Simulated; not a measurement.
# Dy4Ge4Al2, r2SCAN: a self-consistent calculation at fixed positions

Program: an electronic-structure code (development build), plane waves with its own PAW datasets. The cell is strained, with displaced atoms. It was generated, and needn't be a real material.

## Input

Lengths are in Å, energies in eV and positions fractional. Keys for the starting density, mixing and convergence are left out.

```yaml
crystal:
  lattice:
    - [7.056151, 0.085121, 0.141933]
    - [0.085121, 6.947196, -0.048413]
    - [0.08677, -0.029597, 4.414751]
  atoms:
    - { symbol: Dy, position: [0.188407, 0.684225, 0.492651] }
    - { symbol: Dy, position: [0.323454, 0.156776, 0.496228] }
    - { symbol: Dy, position: [0.844569, 0.325828, 0.503275] }
    - { symbol: Dy, position: [0.660628, 0.812183, 0.511415] }
    - { symbol: Ge, position: [0.663107, 0.122995, 0.98529] }
    - { symbol: Ge, position: [0.882001, 0.647398, 0.997352] }
    - { symbol: Ge, position: [0.381177, 0.845682, 0.973573] }
    - { symbol: Ge, position: [0.157075, 0.397515, 0.022686] }
    - { symbol: Al, position: [0.992196, 0.01163, 0.023776] }
    - { symbol: Al, position: [0.484666, 0.491686, 0.043387] }
kpoints:
  mp_grid: { grid: [3, 3, 4], shift: [0.0, 0.5, 0.0] }
magnetization:
  spin_polarized: false
scf:
  occupations: { method: fermi_dirac }
  lower_state_search: standard
hamiltonian:
  pseudopotentials: { kind: paw }
  xc: r2scan
basis:
  ecutwfc: 500
```

## Result

- Free energy: -60753.0694 eV per cell, -6075.3069 eV per atom (its zero depends on the PAW datasets)
- Energy extrapolated to zero smearing: -60752.4814 eV per cell
- Valence electrons: 142
- k-points at the start of the run: 19
- Spin: not polarised

Electrons near each atom are the smooth valence density's integral over a sphere (radii in Å: Dy 1.40, Ge 1.40, Al 1.40). The spheres may overlap, only waves up to 11 Å⁻¹ are summed, and the values aren't ionic charges.

| Atom | Electrons |
|---|---|
| Dy 1 | 17.92 |
| Dy 2 | 17.84 |
| Dy 3 | 17.85 |
| Dy 4 | 17.90 |
| Ge 5 | 13.12 |
| Ge 6 | 13.10 |
| Ge 7 | 13.16 |
| Ge 8 | 13.20 |
| Al 9 | 2.01 |
| Al 10 | 2.06 |

Long-wave Fourier components of the smooth valence density, as the integral over the cell of the density times exp(-iG·r), in electrons:

| h k l | d, Å | Re | Im |
|---|---|---|---|
| 1 0 0 | 7.050 | -0.26 | -2.53 |
| 0 1 0 | 6.945 | -0.22 | 6.09 |
| 1 1 0 | 5.010 | -28.5 | -1.15 |
| 1 -1 0 | 4.888 | -33.0 | 7.51 |
| 0 0 1 | 4.412 | -13.9 | 1.26 |
| 1 0 1 | 3.809 | -2.10 | -0.50 |
| 0 1 -1 | 3.748 | -0.10 | -1.67 |
| 0 1 1 | 3.700 | -4.59 | 5.01 |
| 1 0 -1 | 3.674 | 4.17 | 5.34 |
| 2 0 0 | 3.525 | -35.3 | 3.99 |
| 0 2 0 | 3.473 | -34.5 | -2.67 |
| 1 1 1 | 3.341 | -1.63 | 11.9 |
| 1 -1 1 | 3.338 | -4.49 | 1.39 |
| 1 1 -1 | 3.282 | -5.80 | 11.0 |

This state isn't known to be the ground state. Spin polarisation was switched off, and a magnetic state may lie much lower.
